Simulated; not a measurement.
# Cu2Ce2V2, PBEsol with spin-orbit coupling: a self-consistent calculation at fixed positions

Program: an electronic-structure code (development build), plane waves with its own PAW datasets. The cell is a known structure type with other elements put in, at an estimated volume. It was generated, and needn't be a real material.

## Input

Lengths are in Å, energies in eV and positions fractional. Keys for the starting density, mixing and convergence are left out.

```yaml
crystal:
  lattice:
    - [2.1679394, 3.754978, 0.0]
    - [-2.1679394, 3.754978, 0.0]
    - [0.0, 0.0, 7.44091068]
  atoms:
    - { symbol: Cu, position: [0.3333, 0.3334, 0.25], spin: 1, spin_axis: [0.0, 0.0, 1.0] }
    - { symbol: Cu, position: [0.6666, 0.6667, 0.75], spin: 1, spin_axis: [0.0, 0.0, 1.0] }
    - { symbol: Ce, position: [0.0, 0.0, 0.0], spin: 1, spin_axis: [0.0, 0.0, 1.0] }
    - { symbol: Ce, position: [0.0, 0.0, 0.5], spin: 1, spin_axis: [0.0, 0.0, 1.0] }
    - { symbol: V, position: [0.3333, 0.3334, 0.75], spin: 2, spin_axis: [0.0, 0.0, 1.0] }
    - { symbol: V, position: [0.6666, 0.6667, 0.25], spin: 2, spin_axis: [0.0, 0.0, 1.0] }
kpoints:
  mp_grid: { grid: [5, 5, 3], shift: [0.0, 0.0, 0.5] }
magnetization:
  noncollinear: true
  spin_orbit: true
scf:
  occupations: { method: fermi_dirac }
hamiltonian:
  pseudopotentials: { kind: paw_fr }
  xc: pbesol
basis:
  ecutwfc: 420
```

## Result

- Free energy: -31927.7786 eV per cell, -5321.2964 eV per atom (its zero depends on the PAW datasets)
- Energy extrapolated to zero smearing: -31927.5820 eV per cell
- Valence electrons: 88
- k-points at the start of the run: 30
- Spin: spinor wavefunctions
- Total spin moment of the cell: about (0.0, 0.0, 6.1) μB

Electrons near each atom are the smooth valence density's integral over a sphere (radii in Å: Cu 1.40, Ce 1.40, V 1.40). The spheres may overlap, only waves up to 11 Å⁻¹ are summed, and the values aren't ionic charges. The spin moments are the program's own, under a smooth weight round each atom that overlaps its neighbours', so an atom can show some of a neighbour's spin and they needn't add up to the total.

| Atom | Electrons | Spin moment (x, y, z), μB |
|---|---|---|
| Cu 1 | 18.64 | 0.00, 0.00, 0.11 |
| Cu 2 | 18.64 | 0.00, 0.00, 0.11 |
| Ce 3 | 9.41 | 0.00, 0.00, 0.56 |
| Ce 4 | 9.41 | 0.00, 0.00, 0.56 |
| V 5 | 12.17 | 0.00, 0.00, 1.77 |
| V 6 | 12.17 | 0.00, 0.00, 1.77 |

Long-wave Fourier components of the smooth valence density, as its integral over the cell times exp(-iG·r), in electrons:

| h k l | d, Å | Re | Im |
|---|---|---|---|
| 0 1 0 | 3.755 | -12.9 | 0.01 |
| 1 0 0 | 3.755 | -12.9 | -0.01 |
| 1 1 0 | 3.755 | -12.9 | 0.00 |
| 0 0 2 | 3.720 | -38.4 | 0.00 |
| 0 1 1 | 3.352 | -10.9 | 0.00 |
| 0 1 -1 | 3.352 | 10.9 | 0.00 |
| 1 0 1 | 3.352 | -10.9 | 0.00 |
| 1 0 -1 | 3.352 | 10.9 | 0.00 |
| 1 1 1 | 3.352 | 10.9 | 0.00 |
| 1 1 -1 | 3.352 | -10.9 | 0.00 |
| 0 1 2 | 2.643 | 28.2 | -0.01 |
| 0 1 -2 | 2.643 | 28.2 | -0.01 |
| 1 0 2 | 2.643 | 28.2 | 0.01 |
| 1 0 -2 | 2.643 | 28.2 | 0.01 |

This state isn't known to be the ground state. An open f shell has many self-consistent states, and a run often ends in a higher one.
